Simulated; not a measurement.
# Os2LuSi2, revPBE: a self-consistent calculation at fixed positions

Program: an electronic-structure code (development build), plane waves with its own PAW datasets. The cell is strained, with displaced atoms. It was generated, and needn't be a real material.

## Input

Lengths are in Å, energies in eV and positions fractional. Keys for the starting density, mixing and convergence are left out.

```yaml
crystal:
  lattice:
    - [0.014982, 4.29369, 0.043829]
    - [3.988849, 0.014982, 0.099969]
    - [1.885761, 2.103411, -4.765955]
  atoms:
    - { symbol: Os, position: [0.805302, 0.280899, 0.462588] }
    - { symbol: Os, position: [0.230967, 0.720596, 0.554651] }
    - { symbol: Lu, position: [0.009289, 0.953376, 0.99398] }
    - { symbol: Si, position: [0.31716, 0.361256, 0.277299] }
    - { symbol: Si, position: [0.643914, 0.626892, 0.729959] }
kpoints:
  mp_grid: { grid: [5, 5, 4], shift: [0.0, 0.0, 0.0] }
magnetization:
  spin_polarized: false
scf:
  occupations: { method: fermi_dirac, width: 0.0491 }
  lower_state_search: "off"
hamiltonian:
  pseudopotentials: { kind: paw }
  xc: revpbe
basis:
  ecutwfc: 420
```

## Result

- Free energy: -38806.1957 eV per cell, -7761.2391 eV per atom (its zero depends on the PAW datasets)
- Energy extrapolated to zero smearing: -38806.1864 eV per cell
- Valence electrons: 65
- k-points at the start of the run: 51
- Spin: not polarised

Electrons near each atom are the smooth valence density's integral over a sphere (radii in Å: Os 1.40, Lu 1.40, Si 1.40). The spheres may overlap, only waves up to 11 Å⁻¹ are summed, and the values aren't ionic charges.

| Atom | Electrons |
|---|---|
| Os 1 | 15.41 |
| Os 2 | 15.28 |
| Lu 3 | 22.91 |
| Si 4 | 4.53 |
| Si 5 | 4.29 |

Long-wave Fourier components of the smooth valence density, as its integral over the cell times exp(-iG·r), in electrons:

| h k l | d, Å | Re | Im |
|---|---|---|---|
| 0 0 1 | 4.833 | -4.09 | 2.15 |
| 1 0 0 | 3.954 | 23.0 | -2.01 |
| 1 0 1 | 3.894 | 17.9 | -0.93 |
| 0 1 0 | 3.750 | 11.7 | 5.50 |
| 0 1 1 | 3.622 | 13.6 | 6.30 |
| 1 1 1 | 2.930 | 0.89 | 8.00 |
| 1 -1 0 | 2.911 | 0.17 | -3.67 |
| 1 0 -1 | 2.603 | 9.10 | -0.81 |
| 0 1 -1 | 2.568 | 23.1 | 4.34 |
| 1 1 0 | 2.563 | 28.4 | 1.83 |
| 1 0 2 | 2.552 | 11.4 | 1.52 |
| 1 -1 1 | 2.518 | 28.8 | -7.08 |
| 1 -1 -1 | 2.470 | 27.1 | -6.55 |
| 1 1 2 | 2.452 | 27.9 | 1.32 |

This state isn't known to be the ground state.
